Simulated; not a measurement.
# O8Be6Sr2, LDA: a self-consistent calculation at fixed positions

Program: an electronic-structure code (development build), plane waves with its own PAW datasets. The cell is strained, with displaced atoms. It was generated, and needn't be a real material.

## Input

Lengths are in Å, energies in eV and positions fractional. Keys for the starting density, mixing and convergence are left out.

```yaml
crystal:
  lattice:
    - [4.457389, 0.039606, -0.012382]
    - [-2.194395, 3.811325, -0.00306]
    - [-0.024058, -0.020755, 8.661336]
  atoms:
    - { symbol: O, position: [0.648795, 0.344942, 0.252977] }
    - { symbol: O, position: [0.36032, 0.670286, 0.743488] }
    - { symbol: Be, position: [0.987901, 0.998244, 0.003338] }
    - { symbol: Be, position: [0.997838, 0.990022, 0.505683] }
    - { symbol: O, position: [0.700582, 0.00351, 0.010128] }
    - { symbol: O, position: [0.33533, 0.331369, 0.50821] }
    - { symbol: O, position: [0.005711, 0.66288, 0.004937] }
    - { symbol: O, position: [0.648152, 0.988456, 0.505644] }
    - { symbol: O, position: [0.331328, 0.332962, 0.006767] }
    - { symbol: O, position: [0.989464, 0.650711, 0.502766] }
    - { symbol: Sr, position: [0.332679, 0.659755, 0.246705] }
    - { symbol: Sr, position: [0.669478, 0.309994, 0.752357] }
    - { symbol: Be, position: [0.325595, 0.65176, 0.57732] }
    - { symbol: Be, position: [0.338789, 0.685958, 0.93674] }
    - { symbol: Be, position: [0.670398, 0.315114, 0.066041] }
    - { symbol: Be, position: [0.681124, 0.357341, 0.438492] }
kpoints:
  mp_grid: { grid: [5, 5, 2], shift: [0.0, 0.0, 0.5] }
magnetization:
  spin_polarized: false
scf:
  occupations: { method: fermi_dirac }
  lower_state_search: "off"
hamiltonian:
  pseudopotentials: { kind: paw }
  xc: lda
basis:
  ecutwfc: 420
```

## Result

- Free energy: -11884.2317 eV per cell, -742.7645 eV per atom (its zero depends on the PAW datasets)
- Energy extrapolated to zero smearing: -11884.2317 eV per cell
- Valence electrons: 80
- k-points at the start of the run: 25
- Spin: not polarised

Electrons near each atom are the smooth valence density's integral over a sphere (radii in Å: O 0.95, Be 1.31, Sr 1.40). The spheres may overlap, only waves up to 11 Å⁻¹ are summed, and the values aren't ionic charges.

| Atom | Electrons |
|---|---|
| O 1 | 5.78 |
| O 2 | 5.84 |
| Be 3 | 6.48 |
| Be 4 | 5.23 |
| O 5 | 6.05 |
| O 6 | 5.94 |
| O 7 | 5.93 |
| O 8 | 5.89 |
| O 9 | 5.90 |
| O 10 | 5.99 |
| Sr 11 | 8.19 |
| Sr 12 | 8.19 |
| Be 13 | 5.98 |
| Be 14 | 4.70 |
| Be 15 | 5.21 |
| Be 16 | 5.54 |

Long-wave Fourier components of the smooth valence density, as the integral over the cell of the density times exp(-iG·r), in electrons:

| h k l | d, Å | Re | Im |
|---|---|---|---|
| 0 0 1 | 8.661 | -0.06 | -0.08 |
| 0 0 2 | 4.331 | 13.0 | -3.21 |
| 1 0 0 | 3.883 | -11.9 | 0.62 |
| 0 1 0 | 3.831 | -11.5 | -0.30 |
| 1 -1 0 | 3.823 | -10.1 | 1.10 |
| 1 0 -1 | 3.552 | 2.16 | 0.55 |
| 1 0 1 | 3.533 | 1.07 | -0.06 |
| 0 1 -1 | 3.509 | 0.30 | -1.57 |
| 1 -1 -1 | 3.500 | 1.95 | 1.84 |
| 0 1 1 | 3.497 | 0.92 | 0.83 |
| 1 -1 1 | 3.494 | -0.38 | -0.20 |
| 1 0 -2 | 2.901 | 11.6 | -0.33 |
| 0 0 3 | 2.887 | 0.36 | -0.33 |
| 1 0 2 | 2.881 | 10.1 | 0.68 |

This state isn't known to be the ground state.
